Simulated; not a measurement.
# Y2Zn4Cl, r2SCAN: a self-consistent calculation at fixed positions

Program: an electronic-structure code (development build), plane waves with its own PAW datasets. The cell is a crystal's, with a point defect. It was generated, and needn't be a real material.

## Input

Lengths are in Å, energies in eV and positions fractional. Keys for the starting density, mixing and convergence are left out.

```yaml
crystal:
  lattice:
    - [-0.012244, 4.15936, 4.040152]
    - [4.225707, -0.084535, 4.112442]
    - [4.118291, 4.124235, 0.022882]
  atoms:
    - { symbol: "Y", position: [0.024628, 0.01266, 0.966683] }
    - { symbol: "Y", position: [0.236129, 0.263359, 0.210854] }
    - { symbol: Zn, position: [0.640181, 0.630587, 0.606391] }
    - { symbol: Zn, position: [0.12005, 0.631084, 0.64387] }
    - { symbol: Zn, position: [0.60726, 0.604047, 0.146113] }
    - { symbol: Zn, position: [0.611953, 0.110634, 0.634912] }
    - { symbol: Cl, position: [0.972642, 0.431016, 0.64581] }
kpoints:
  mp_grid: { grid: [4, 4, 4], shift: [0.5, 0.5, 0.5] }
magnetization:
  spin_polarized: false
scf:
  occupations: { method: fermi_dirac }
  lower_state_search: "off"
hamiltonian:
  pseudopotentials: { kind: paw }
  xc: r2scan
basis:
  ecutwfc: 500
```

## Result

- Free energy: -22100.9287 eV per cell, -3157.2755 eV per atom (its zero depends on the PAW datasets)
- Energy extrapolated to zero smearing: -22100.8694 eV per cell
- Valence electrons: 77
- k-points at the start of the run: 32
- Spin: not polarised

Electrons near each atom are the smooth valence density's integral over a sphere (radii in Å: Y 1.40, Zn 1.40, Cl 1.28). The spheres may overlap, only waves up to 11 Å⁻¹ are summed, and the values aren't ionic charges.

| Atom | Electrons |
|---|---|
| Y 1 | 9.05 |
| Y 2 | 8.81 |
| Zn 3 | 12.08 |
| Zn 4 | 12.22 |
| Zn 5 | 11.08 |
| Zn 6 | 11.10 |
| Cl 7 | 7.58 |

Long-wave Fourier components of the smooth valence density, as its integral over the cell times exp(-iG·r), in electrons:

| h k l | d, Å | Re | Im |
|---|---|---|---|
| 0 1 0 | 4.883 | -11.8 | 4.07 |
| 1 0 0 | 4.769 | -1.44 | 5.83 |
| 1 1 1 | 4.754 | -2.85 | -9.40 |
| 0 0 1 | 4.719 | -8.49 | 12.1 |
| 1 0 1 | 4.183 | -1.55 | 1.25 |
| 0 1 1 | 4.176 | 3.23 | -2.19 |
| 1 1 0 | 4.064 | -4.48 | -4.11 |
| 1 -1 0 | 2.998 | 6.91 | 0.30 |
| 1 2 1 | 2.946 | 6.47 | -0.86 |
| 0 1 -1 | 2.932 | 10.5 | -3.89 |
| 1 1 2 | 2.914 | 7.93 | 4.18 |
| 2 1 1 | 2.898 | 12.6 | 5.42 |
| 1 0 -1 | 2.880 | 7.94 | -9.32 |
| 0 2 1 | 2.551 | 12.8 | 14.3 |

This state isn't known to be the ground state.
